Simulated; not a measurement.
# H4Gd2, PBE: a self-consistent calculation at fixed positions

Program: an electronic-structure code (development build), plane waves with its own PAW datasets. The cell is a known structure type with other elements put in, at an estimated volume. It was generated, and needn't be a real material.

## Input

Lengths are in Å, energies in eV and positions fractional. Keys for the starting density, mixing and convergence are left out.

```yaml
crystal:
  lattice:
    - [-1.98437737, 1.98437737, 2.5215056]
    - [1.98437737, -1.98437737, 2.5215056]
    - [3.96875473, 3.96875473, -5.0430112]
  atoms:
    - { symbol: H, position: [0.75, 0.25, 0.25] }
    - { symbol: H, position: [0.75, 0.25, 0.75] }
    - { symbol: H, position: [0.25, 0.75, 0.25] }
    - { symbol: H, position: [0.25, 0.75, 0.75] }
    - { symbol: Gd, position: [0.0, 0.0, 0.0] }
    - { symbol: Gd, position: [0.0, 0.0, 0.5] }
kpoints:
  mp_grid: { grid: [6, 6, 3], shift: [0.0, 0.0, 0.0] }
magnetization:
  spin_polarized: true
scf:
  occupations: { method: fermi_dirac }
hamiltonian:
  pseudopotentials: { kind: paw }
  xc: pbe
basis:
  ecutwfc: 420
```

## Result

- Free energy: -18731.8173 eV per cell, -3121.9695 eV per atom (its zero depends on the PAW datasets)
- Energy extrapolated to zero smearing: -18731.7708 eV per cell
- Valence electrons: 40
- k-points at the start of the run: 56 (the crystal's symmetry wasn't imposed)
- Spin: collinear
- Total spin moment of the cell: about 0.0 μB

Electrons near each atom are the smooth valence density's integral over a sphere (radii in Å: H 0.66, Gd 1.40). The spheres may overlap, only waves up to 11 Å⁻¹ are summed, and the values aren't ionic charges. The spin moments are the program's own, from other spheres that don't overlap.

| Atom | Electrons | Spin moment, μB |
|---|---|---|
| H 1 | 0.67 | 0.00 |
| H 2 | 0.67 | 0.00 |
| H 3 | 0.67 | 0.00 |
| H 4 | 0.67 | 0.00 |
| Gd 5 | 15.66 | -6.79 |
| Gd 6 | 15.66 | 6.79 |

Long-wave Fourier components of the smooth valence density, as the integral over the cell of the density times exp(-iG·r), in electrons:

| h k l | d, Å | Re | Im |
|---|---|---|---|
| 0 1 0 | 3.119 | 21.4 | 0.00 |
| 0 1 -2 | 3.119 | 21.4 | 0.00 |
| 1 0 0 | 3.119 | 21.4 | 0.00 |
| 1 0 -2 | 3.119 | 21.4 | 0.00 |
| 1 -1 0 | 2.806 | 16.8 | 0.00 |
| 0 0 2 | 2.806 | 16.8 | 0.00 |
| 1 1 -2 | 2.522 | 15.1 | 0.00 |
| 1 -1 2 | 1.984 | 14.8 | 0.00 |
| 1 -1 -2 | 1.984 | 14.8 | 0.00 |
| 0 2 -2 | 1.876 | 13.5 | 0.00 |
| 2 0 -2 | 1.876 | 13.5 | 0.00 |
| 1 1 0 | 1.876 | 13.5 | 0.00 |
| 1 1 -4 | 1.876 | 13.5 | 0.00 |
| 1 -2 0 | 1.674 | 9.45 | 0.00 |

This state isn't known to be the ground state.
